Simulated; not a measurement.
# Pr3, PBE: a self-consistent calculation at fixed positions

Program: an electronic-structure code (development build), plane waves with its own PAW datasets. The cell is a known structure type with other elements put in, then strained and with its atoms displaced. It was generated, and needn't be a real material.

## Input

Lengths are in Å, energies in eV and positions fractional. Keys for the starting density, mixing and convergence are left out.

```yaml
crystal:
  lattice:
    - [0.789566, -3.601812, -0.047481]
    - [-0.021524, 1.830818, -3.124777]
    - [8.553536, 3.518745, 0.06036]
  atoms:
    - { symbol: Pr, position: [0.083713, 0.15706, 0.97843] }
    - { symbol: Pr, position: [0.195563, 0.920794, 0.630085] }
    - { symbol: Pr, position: [0.86764, 0.284727, 0.336211] }
kpoints:
  mp_grid: { grid: [6, 6, 2], shift: [0.0, 0.0, 0.5] }
magnetization:
  spin_polarized: false
scf:
  occupations: { method: fermi_dirac }
  lower_state_search: "off"
hamiltonian:
  pseudopotentials: { kind: paw }
  xc: pbe
basis:
  ecutwfc: 420
```

## Result

- Free energy: -20801.7857 eV per cell, -6933.9286 eV per atom (its zero depends on the PAW datasets)
- Energy extrapolated to zero smearing: -20801.2082 eV per cell
- Valence electrons: 39
- k-points at the start of the run: 36
- Spin: not polarised

Electrons near each atom are the smooth valence density's integral over a sphere (radii in Å: Pr 1.40). The spheres may overlap, only waves up to 11 Å⁻¹ are summed, and the values aren't ionic charges.

| Atom | Electrons |
|---|---|
| Pr 1 | 10.42 |
| Pr 2 | 10.49 |
| Pr 3 | 10.48 |

Long-wave Fourier components of the smooth valence density, as its integral over the cell times exp(-iG·r), in electrons:

| h k l | d, Å | Re | Im |
|---|---|---|---|
| 0 0 1 | 9.051 | -2.47 | 0.09 |
| 0 0 2 | 4.525 | 3.79 | 1.34 |
| 1 0 0 | 3.211 | 11.4 | -4.29 |
| 0 1 0 | 3.149 | 7.22 | -7.91 |
| 1 0 -1 | 3.126 | -6.54 | -0.09 |
| 1 -1 -1 | 3.118 | 2.04 | 0.62 |
| 0 1 1 | 3.084 | -5.87 | 1.48 |
| 1 -1 0 | 3.080 | -0.70 | -0.25 |
| 0 0 3 | 3.017 | 14.9 | 5.43 |
| 1 0 1 | 2.935 | 8.89 | -2.41 |
| 0 1 -1 | 2.875 | 5.83 | -8.04 |
| 1 -1 -2 | 2.832 | 14.4 | 3.21 |
| 1 0 -2 | 2.752 | 9.56 | -6.17 |
| 1 -1 1 | 2.748 | 12.3 | 7.81 |

This state isn't known to be the ground state.
